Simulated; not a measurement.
# Li4Pb2Zn2, PBEsol: a self-consistent calculation at fixed positions

Program: an electronic-structure code (development build), plane waves with its own PAW datasets. The cell is disordered. It was generated, and needn't be a real material.

## Input

Lengths are in Å, energies in eV and positions fractional. Keys for the starting density, mixing and convergence are left out.

```yaml
crystal:
  lattice:
    - [5.814383, 0.074589, 0.684112]
    - [0.569038, 5.979941, -0.45415]
    - [-0.304372, -0.102941, 4.850044]
  atoms:
    - { symbol: Li, position: [0.479587, 0.781676, 0.359808] }
    - { symbol: Li, position: [0.368068, 0.523848, 0.84927] }
    - { symbol: Li, position: [0.400262, 0.989587, 0.890257] }
    - { symbol: Li, position: [0.92967, 0.618699, 0.198855] }
    - { symbol: Pb, position: [0.947992, 0.361446, 0.665762] }
    - { symbol: Pb, position: [0.545417, 0.300497, 0.317474] }
    - { symbol: Zn, position: [0.840829, 0.911551, 0.666004] }
    - { symbol: Zn, position: [0.983054, 0.059485, 0.173597] }
kpoints:
  mp_grid: { grid: [3, 3, 4], shift: [0.5, 0.0, 0.5] }
magnetization:
  spin_polarized: false
scf:
  occupations: { method: fermi_dirac }
  lower_state_search: "off"
hamiltonian:
  pseudopotentials: { kind: paw }
  xc: pbesol
basis:
  ecutwfc: 420
```

## Result

- Free energy: -30883.4985 eV per cell, -3860.4373 eV per atom (its zero depends on the PAW datasets)
- Energy extrapolated to zero smearing: -30883.4451 eV per cell
- Valence electrons: 64
- k-points at the start of the run: 18
- Spin: not polarised

Electrons near each atom are the smooth valence density's integral over a sphere (radii in Å: Li 1.40, Pb 1.40, Zn 1.40). The spheres may overlap, only waves up to 11 Å⁻¹ are summed, and the values aren't ionic charges.

| Atom | Electrons |
|---|---|
| Li 1 | 2.56 |
| Li 2 | 2.57 |
| Li 3 | 2.59 |
| Li 4 | 2.62 |
| Pb 5 | 12.06 |
| Pb 6 | 12.09 |
| Zn 7 | 11.08 |
| Zn 8 | 11.14 |

Long-wave Fourier components of the smooth valence density, as its integral over the cell times exp(-iG·r), in electrons:

| h k l | d, Å | Re | Im |
|---|---|---|---|
| 0 1 0 | 5.960 | 6.73 | -13.6 |
| 1 0 0 | 5.815 | 12.4 | 14.6 |
| 0 0 1 | 4.825 | -7.85 | -1.45 |
| 1 1 0 | 4.397 | 9.51 | 4.74 |
| 0 1 -1 | 3.966 | 10.9 | 5.35 |
| 1 -1 0 | 3.962 | 7.37 | 4.58 |
| 1 0 1 | 3.837 | -2.75 | 1.90 |
| 1 0 -1 | 3.600 | 4.33 | -16.1 |
| 0 1 1 | 3.566 | -2.81 | -0.24 |
| 1 1 -1 | 3.301 | 0.83 | 8.91 |
| 1 -1 1 | 3.252 | -9.11 | -5.71 |
| 1 1 1 | 3.201 | 4.45 | -15.2 |
| 0 2 0 | 2.980 | 4.72 | 12.1 |
| 2 0 0 | 2.907 | 19.7 | 14.9 |

This state isn't known to be the ground state.
